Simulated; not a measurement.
# Cs4Cl4, r2SCAN: a self-consistent calculation at fixed positions

Program: an electronic-structure code (development build), plane waves with its own PAW datasets. The cell is a slab in vacuum. It was generated, and needn't be a real material.

## Input

Lengths are in Å, energies in eV and positions fractional. Keys for the starting density, mixing and convergence are left out.

```yaml
crystal:
  lattice:
    - [4.29645, 0.0, 0.0]
    - [-0.03151, 4.045946, 0.0]
    - [0.0, 0.0, 30.85923482]
  atoms:
    - { symbol: Cs, position: [0.922872, 0.016214, 0.33280101] }
    - { symbol: Cs, position: [0.017189, 0.059069, 0.46445981] }
    - { symbol: Cs, position: [0.051968, 0.151131, 0.58599538] }
    - { symbol: Cs, position: [0.088985, 0.021252, 0.73464189] }
    - { symbol: Cl, position: [0.458945, 0.537139, 0.26535811] }
    - { symbol: Cl, position: [0.495676, 0.518268, 0.39824319] }
    - { symbol: Cl, position: [0.537406, 0.680279, 0.53558227] }
    - { symbol: Cl, position: [0.613061, 0.55688, 0.66447402] }
kpoints:
  mp_grid: { grid: [4, 5, 1], shift: [0.5, 0.5, 0.0] }
magnetization:
  spin_polarized: false
scf:
  occupations: { method: fermi_dirac }
hamiltonian:
  pseudopotentials: { kind: paw }
  xc: r2scan
basis:
  ecutwfc: 500
efield:
  axis: 3
  dipole_correction: true
```

## Result

- Free energy: -27092.5300 eV per cell, -3386.5662 eV per atom (its zero depends on the PAW datasets)
- Energy extrapolated to zero smearing: -27092.4679 eV per cell
- Valence electrons: 64
- k-points at the start of the run: 10
- Spin: not polarised

Electrons near each atom are the smooth valence density's integral over a sphere (radii in Å: Cs 1.40, Cl 1.28). The spheres may overlap, only waves up to 11 Å⁻¹ are summed, and the values aren't ionic charges.

| Atom | Electrons |
|---|---|
| Cs 1 | 6.68 |
| Cs 2 | 6.69 |
| Cs 3 | 6.70 |
| Cs 4 | 6.67 |
| Cl 5 | 6.06 |
| Cl 6 | 6.22 |
| Cl 7 | 6.25 |
| Cl 8 | 6.20 |

Long-wave Fourier components of the smooth valence density, as its integral over the cell times exp(-iG·r), in electrons:

| h k l | d, Å | Re | Im |
|---|---|---|---|
| 0 0 1 | 30.859 | -38.1 | 0.11 |
| 0 0 2 | 15.430 | -2.82 | 0.70 |
| 0 0 3 | 10.286 | 10.0 | 0.10 |
| 0 0 4 | 7.715 | 4.64 | -2.43 |
| 0 0 5 | 6.172 | -5.42 | 3.28 |
| 0 0 6 | 5.143 | -5.57 | -2.52 |
| 0 0 7 | 4.409 | 6.30 | 1.94 |
| 1 0 0 | 4.296 | -0.66 | 0.71 |
| 1 0 1 | 4.255 | 0.82 | 3.48 |
| 1 0 -1 | 4.255 | -0.75 | -6.80 |
| 1 0 2 | 4.139 | 1.18 | 1.49 |
| 1 0 -2 | 4.139 | 0.77 | 0.20 |
| 0 1 0 | 4.046 | 0.05 | 1.26 |
| 0 1 1 | 4.012 | 0.21 | 3.59 |

This state isn't known to be the ground state.
